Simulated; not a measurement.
# Cs2Cr2Cl6, PBE +U: a self-consistent calculation at fixed positions

Program: an electronic-structure code (development build), plane waves with its own PAW datasets. The cell is a slab in vacuum. It was generated, and needn't be a real material.

## Input

Lengths are in Å, energies in eV and positions fractional. Keys for the starting density, mixing and convergence are left out.

```yaml
crystal:
  lattice:
    - [7.373391, 0.0, 0.0]
    - [-0.036298, -6.366821, 0.0]
    - [0.0, 0.0, 22.4039148]
  atoms:
    - { symbol: Cs, position: [0.459654, 0.752765, 0.42928286] }
    - { symbol: Cs, position: [0.962641, 0.253642, 0.52508908] }
    - { symbol: Cr, position: [0.470066, 0.992019, 0.61955952], spin: 3.0 }
    - { symbol: Cr, position: [0.453653, 0.489697, 0.62060202], spin: 3.0 }
    - { symbol: Cl, position: [0.45044, 0.296351, 0.53007867] }
    - { symbol: Cl, position: [0.704786, 0.784236, 0.57527822] }
    - { symbol: Cl, position: [0.172865, 0.297799, 0.38311025] }
    - { symbol: Cl, position: [0.959006, 0.762319, 0.42353127] }
    - { symbol: Cl, position: [0.734607, 0.283772, 0.37939798] }
    - { symbol: Cl, position: [0.227242, 0.78245, 0.56890715] }
kpoints:
  mp_grid: { grid: [3, 3, 1], shift: [0.0, 0.0, 0.0] }
magnetization:
  spin_polarized: true
scf:
  occupations: { method: cold, width: 0.0143 }
hamiltonian:
  pseudopotentials: { kind: paw }
  xc: pbe
  hubbard:
    sites: [{ species: Cr, l: d, u_eff: 1.64 }]
    projectors: all-electron-ortho-atomic
efield:
  axis: 3
  dipole_correction: true
  amplitude: 0.065
basis:
  ecutwfc: 420
```

## Result

- Free energy: -24578.7923 eV per cell, -2457.8792 eV per atom (its zero depends on the PAW datasets)
- Energy extrapolated to zero smearing: -24578.7923 eV per cell
- Valence electrons: 88
- k-points at the start of the run: 5
- Spin: collinear
- Total spin moment of the cell: about 8.0 μB

Electrons near each atom are the smooth valence density's integral over a sphere (radii in Å: Cs 1.40, Cr 1.40, Cl 1.28). The spheres may overlap, only waves up to 11 Å⁻¹ are summed, and the values aren't ionic charges. The spin moments are the program's own, from other spheres that don't overlap.

| Atom | Electrons | Spin moment, μB |
|---|---|---|
| Cs 1 | 6.67 | 0.00 |
| Cs 2 | 6.67 | 0.01 |
| Cr 3 | 12.85 | 3.74 |
| Cr 4 | 12.82 | 3.78 |
| Cl 5 | 6.20 | -0.02 |
| Cl 6 | 6.19 | -0.01 |
| Cl 7 | 5.97 | -0.56 |
| Cl 8 | 6.03 | -0.42 |
| Cl 9 | 5.97 | -0.56 |
| Cl 10 | 6.18 | -0.01 |

Long-wave Fourier components of the smooth valence density, as its integral over the cell times exp(-iG·r), in electrons:

| h k l | d, Å | Re | Im |
|---|---|---|---|
| 0 0 1 | 22.404 | -72.3 | 11.1 |
| 0 0 2 | 11.202 | 34.0 | -17.1 |
| 0 0 3 | 7.468 | 7.22 | 15.7 |
| 1 0 0 | 7.373 | -23.0 | -5.94 |
| 1 0 1 | 7.004 | 21.4 | -14.1 |
| 1 0 -1 | 7.004 | 12.1 | 23.5 |
| 0 1 0 | 6.367 | -1.80 | 0.34 |
| 1 0 2 | 6.159 | -8.23 | 25.5 |
| 1 0 -2 | 6.159 | 4.96 | -28.4 |
| 0 1 1 | 6.124 | -4.01 | 1.37 |
| 0 1 -1 | 6.124 | 6.48 | -3.70 |
| 0 0 4 | 5.601 | -32.3 | -8.61 |
| 0 1 2 | 5.535 | 6.41 | -1.35 |
| 0 1 -2 | 5.535 | -6.39 | 6.12 |

This state isn't known to be the ground state.
